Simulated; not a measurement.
# Al4O4, r2SCAN: a self-consistent calculation at fixed positions

Program: an electronic-structure code (development build), plane waves with its own PAW datasets. The cell is a known structure type with other elements put in, then strained and with its atoms displaced. It was generated, and needn't be a real material.

## Input

Lengths are in Å, energies in eV and positions fractional. Keys for the starting density, mixing and convergence are left out.

```yaml
crystal:
  lattice:
    - [5.754902, -0.006489, 0.0507]
    - [-0.005417, 4.811151, -0.008946]
    - [0.027002, -0.005707, 3.118164]
  atoms:
    - { symbol: Al, position: [0.096562, 0.249832, 0.209811] }
    - { symbol: Al, position: [0.398734, 0.749204, 0.647058] }
    - { symbol: Al, position: [0.643518, 0.251434, 0.272672] }
    - { symbol: Al, position: [0.884776, 0.748452, 0.760491] }
    - { symbol: O, position: [0.346763, 0.237682, 0.621181] }
    - { symbol: O, position: [0.160808, 0.78555, 0.071075] }
    - { symbol: O, position: [0.876274, 0.235318, 0.976057] }
    - { symbol: O, position: [0.636727, 0.751991, 0.411737] }
kpoints:
  mp_grid: { grid: [3, 4, 6], shift: [0.0, 0.0, 0.0] }
magnetization:
  spin_polarized: false
scf:
  occupations: { method: tetrahedron }
  lower_state_search: "off"
hamiltonian:
  pseudopotentials: { kind: paw }
  xc: r2scan
basis:
  ecutwfc: 500
```

## Result

- Free energy: -4433.0196 eV per cell, -554.1274 eV per atom (its zero depends on the PAW datasets)
- Valence electrons: 36
- k-points at the start of the run: 38
- Spin: not polarised

Electrons near each atom are the smooth valence density's integral over a sphere (radii in Å: Al 1.40, O 0.95). The spheres may overlap, only waves up to 11 Å⁻¹ are summed, and the values aren't ionic charges.

| Atom | Electrons |
|---|---|
| Al 1 | 4.10 |
| Al 2 | 3.73 |
| Al 3 | 3.25 |
| Al 4 | 2.76 |
| O 5 | 5.71 |
| O 6 | 5.78 |
| O 7 | 6.09 |
| O 8 | 5.94 |

Long-wave Fourier components of the smooth valence density, as its integral over the cell times exp(-iG·r), in electrons:

| h k l | d, Å | Re | Im |
|---|---|---|---|
| 1 0 0 | 5.754 | 0.46 | -0.60 |
| 0 1 0 | 4.811 | 2.01 | -0.14 |
| 1 -1 0 | 3.695 | 0.65 | 0.66 |
| 1 1 0 | 3.687 | 0.52 | -2.52 |
| 0 0 1 | 3.118 | 1.12 | -0.61 |
| 2 0 0 | 2.877 | -3.52 | 0.20 |
| 1 0 1 | 2.761 | 11.4 | -1.28 |
| 1 0 -1 | 2.721 | 7.05 | 0.32 |
| 0 1 -1 | 2.621 | -5.47 | -1.12 |
| 0 1 1 | 2.612 | 7.49 | -1.45 |
| 2 -1 0 | 2.472 | -15.2 | 0.71 |
| 2 1 0 | 2.467 | 14.0 | -1.07 |
| 0 2 0 | 2.406 | -15.0 | 0.42 |
| 1 -1 1 | 2.400 | -7.89 | 1.47 |

This state isn't known to be the ground state.
